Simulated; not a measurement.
# Ge12Ni12Sm6, PBEsol: a self-consistent calculation at fixed positions

Program: an electronic-structure code (development build), plane waves with its own PAW datasets. The cell is a slab in vacuum. It was generated, and needn't be a real material.

## Input

Lengths are in Å, energies in eV and positions fractional. Keys for the starting density, mixing and convergence are left out.

```yaml
crystal:
  lattice:
    - [3.98871, 0.0, 0.0]
    - [-0.012387, 3.927528, 0.0]
    - [0.0, 0.0, 35.685207]
  atoms:
    - { symbol: Ge, position: [0.437692, 0.562545, 0.012495] }
    - { symbol: Ge, position: [0.054743, 0.09422, 0.143387] }
    - { symbol: Ge, position: [0.516276, 0.55219, 0.273864] }
    - { symbol: Ge, position: [0.093892, 0.061186, 0.390984] }
    - { symbol: Ge, position: [0.641986, 0.579698, 0.515657] }
    - { symbol: Ge, position: [0.208839, 0.113323, 0.637117] }
    - { symbol: Ge, position: [0.960989, 0.029286, 0.076478] }
    - { symbol: Ge, position: [0.446508, 0.572958, 0.209162] }
    - { symbol: Ge, position: [0.06737, 0.036084, 0.329358] }
    - { symbol: Ge, position: [0.590749, 0.553673, 0.456608] }
    - { symbol: Ge, position: [0.144017, 0.03321, 0.578865] }
    - { symbol: Ge, position: [0.65961, 0.595851, 0.703474] }
    - { symbol: Ni, position: [0.899915, 0.529851, 0.049287] }
    - { symbol: Ni, position: [0.526935, 0.07051, 0.173955] }
    - { symbol: Ni, position: [0.069185, 0.606471, 0.296831] }
    - { symbol: Ni, position: [0.592195, 0.033374, 0.42217] }
    - { symbol: Ni, position: [0.173821, 0.563166, 0.554324] }
    - { symbol: Ni, position: [0.660247, 0.073682, 0.679283] }
    - { symbol: Ni, position: [0.416877, 0.045389, 0.052738] }
    - { symbol: Ni, position: [0.059084, 0.576146, 0.176066] }
    - { symbol: Ni, position: [0.519162, 0.130679, 0.300883] }
    - { symbol: Ni, position: [0.122767, 0.567096, 0.430821] }
    - { symbol: Ni, position: [0.601562, 0.092308, 0.548657] }
    - { symbol: Ni, position: [0.158323, 0.554672, 0.680359] }
    - { symbol: Sm, position: [0.462764, 0.497848, 0.119958] }
    - { symbol: Sm, position: [0.027417, 0.071815, 0.241778] }
    - { symbol: Sm, position: [0.585788, 0.597029, 0.361649] }
    - { symbol: Sm, position: [0.177405, 0.078494, 0.485167] }
    - { symbol: Sm, position: [0.685164, 0.618643, 0.604231] }
    - { symbol: Sm, position: [0.182953, 0.074271, 0.733988] }
kpoints:
  mp_grid: { grid: [5, 5, 1], shift: [0.0, 0.5, 0.0] }
magnetization:
  spin_polarized: false
scf:
  occupations: { method: fermi_dirac }
  lower_state_search: "off"
hamiltonian:
  pseudopotentials: { kind: paw }
  xc: pbesol
basis:
  ecutwfc: 420
```

## Result

- Free energy: -169549.9094 eV per cell, -5651.6636 eV per atom (its zero depends on the PAW datasets)
- Energy extrapolated to zero smearing: -169547.6035 eV per cell
- Valence electrons: 480
- k-points at the start of the run: 13
- Spin: not polarised

Electrons near each atom are the smooth valence density's integral over a sphere (radii in Å: Ge 1.40, Ni 1.38, Sm 1.40). The spheres may overlap, only waves up to 11 Å⁻¹ are summed, and the values aren't ionic charges.

| Atom | Electrons |
|---|---|
| Ge 1 | 12.89 |
| Ge 2 | 13.86 |
| Ge 3 | 14.50 |
| Ge 4 | 13.64 |
| Ge 5 | 13.75 |
| Ge 6 | 13.50 |
| Ge 7 | 13.93 |
| Ge 8 | 13.93 |
| Ge 9 | 14.08 |
| Ge 10 | 14.12 |
| Ge 11 | 14.31 |
| Ge 12 | 13.96 |
| Ni 13 | 18.02 |
| Ni 14 | 18.20 |
| Ni 15 | 18.73 |
| Ni 16 | 18.18 |
| Ni 17 | 18.46 |
| Ni 18 | 18.26 |
| Ni 19 | 18.14 |
| Ni 20 | 18.51 |
| Ni 21 | 18.75 |
| Ni 22 | 18.26 |
| Ni 23 | 18.36 |
| Ni 24 | 18.21 |
| Sm 25 | 14.09 |
| Sm 26 | 13.94 |
| Sm 27 | 13.93 |
| Sm 28 | 13.99 |
| Sm 29 | 14.03 |
| Sm 30 | 13.88 |

Long-wave Fourier components of the smooth valence density, as the integral over the cell of the density times exp(-iG·r), in electrons:

| h k l | d, Å | Re | Im |
|---|---|---|---|
| 0 0 1 | 35.685 | -104 | -103 |
| 0 0 2 | 17.843 | 0.38 | -100 |
| 0 0 3 | 11.895 | 35.7 | -30.6 |
| 0 0 4 | 8.921 | 6.52 | -1.64 |
| 0 0 5 | 7.137 | -26.2 | -19.7 |
| 0 0 6 | 5.947 | 7.08 | -46.2 |
| 0 0 7 | 5.098 | 65.3 | -24.7 |
| 0 0 8 | 4.461 | -102 | -55.0 |
| 1 0 0 | 3.989 | -18.1 | -35.5 |
| 0 0 9 | 3.965 | -16.1 | 7.17 |
| 1 0 1 | 3.964 | -4.94 | 7.21 |
| 1 0 -1 | 3.964 | 16.2 | 1.17 |
| 0 1 0 | 3.928 | -1.02 | -1.41 |
| 0 1 1 | 3.904 | -6.21 | -1.02 |

This state isn't known to be the ground state. Spin polarisation was switched off, and a magnetic state may lie much lower.
